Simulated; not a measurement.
# Rh12Hf4, revPBE: a self-consistent calculation at fixed positions

Program: an electronic-structure code (development build), plane waves with its own PAW datasets. The cell is a known structure type with other elements put in, then strained and with its atoms displaced. It was generated, and needn't be a real material.

## Input

Lengths are in Å, energies in eV and positions fractional. Keys for the starting density, mixing and convergence are left out.

```yaml
crystal:
  lattice:
    - [2.873872, 4.847813, -0.100958]
    - [-2.681136, 4.736537, -0.133177]
    - [0.052932, -0.222084, 9.342988]
  atoms:
    - { symbol: Rh, position: [0.504339, 0.488201, 0.00232] }
    - { symbol: Rh, position: [0.486434, 0.026937, 0.482523] }
    - { symbol: Rh, position: [0.972024, 0.509759, 0.988925] }
    - { symbol: Rh, position: [0.504244, 0.527658, 0.485592] }
    - { symbol: Rh, position: [0.491447, 0.990467, 0.002838] }
    - { symbol: Rh, position: [0.017822, 0.472741, 0.529694] }
    - { symbol: Rh, position: [0.80604, 0.817047, 0.248806] }
    - { symbol: Rh, position: [0.185092, 0.623882, 0.741739] }
    - { symbol: Rh, position: [0.332209, 0.807831, 0.234732] }
    - { symbol: Rh, position: [0.153586, 0.207383, 0.758645] }
    - { symbol: Rh, position: [0.83335, 0.321946, 0.271002] }
    - { symbol: Rh, position: [0.687486, 0.174761, 0.761404] }
    - { symbol: Hf, position: [0.34812, 0.315976, 0.261827] }
    - { symbol: Hf, position: [0.635581, 0.765916, 0.74858] }
    - { symbol: Hf, position: [0.955563, 0.984546, 0.992446] }
    - { symbol: Hf, position: [0.03321, 0.971222, 0.465566] }
kpoints:
  mp_grid: { grid: [4, 4, 2], shift: [0.0, 0.0, 0.0] }
magnetization:
  spin_polarized: false
scf:
  occupations: { method: fermi_dirac }
  lower_state_search: "off"
hamiltonian:
  pseudopotentials: { kind: paw }
  xc: revpbe
basis:
  ecutwfc: 420
```

## Result

- Free energy: -139826.4451 eV per cell, -8739.1528 eV per atom (its zero depends on the PAW datasets)
- Energy extrapolated to zero smearing: -139826.1571 eV per cell
- Valence electrons: 308
- k-points at the start of the run: 20
- Spin: not polarised

Electrons near each atom are the smooth valence density's integral over a sphere (radii in Å: Rh 1.40, Hf 1.40). The spheres may overlap, only waves up to 11 Å⁻¹ are summed, and the values aren't ionic charges.

| Atom | Electrons |
|---|---|
| Rh 1 | 16.37 |
| Rh 2 | 16.49 |
| Rh 3 | 16.42 |
| Rh 4 | 16.45 |
| Rh 5 | 16.49 |
| Rh 6 | 16.50 |
| Rh 7 | 16.44 |
| Rh 8 | 16.48 |
| Rh 9 | 16.50 |
| Rh 10 | 16.54 |
| Rh 11 | 16.47 |
| Rh 12 | 16.50 |
| Hf 13 | 24.22 |
| Hf 14 | 24.31 |
| Hf 15 | 24.25 |
| Hf 16 | 24.28 |

Long-wave Fourier components of the smooth valence density, as its integral over the cell times exp(-iG·r), in electrons:

| h k l | d, Å | Re | Im |
|---|---|---|---|
| 0 0 1 | 9.334 | -0.37 | -3.60 |
| 1 0 0 | 4.889 | 0.09 | 1.52 |
| 1 1 0 | 4.785 | -3.06 | 8.90 |
| 0 1 0 | 4.720 | 13.4 | 3.22 |
| 0 0 2 | 4.667 | -2.46 | 18.3 |
| 1 0 -1 | 4.355 | 9.87 | 9.38 |
| 1 1 -1 | 4.345 | -5.58 | 21.6 |
| 1 0 1 | 4.307 | -11.2 | 18.3 |
| 0 1 -1 | 4.272 | 14.0 | 4.15 |
| 1 1 1 | 4.177 | 5.01 | -7.33 |
| 0 1 1 | 4.154 | -7.31 | 2.31 |
| 1 1 -2 | 3.425 | 28.2 | -14.4 |
| 1 0 -2 | 3.399 | 25.6 | -2.41 |
| 0 1 -2 | 3.378 | 5.13 | -7.03 |

This state isn't known to be the ground state.
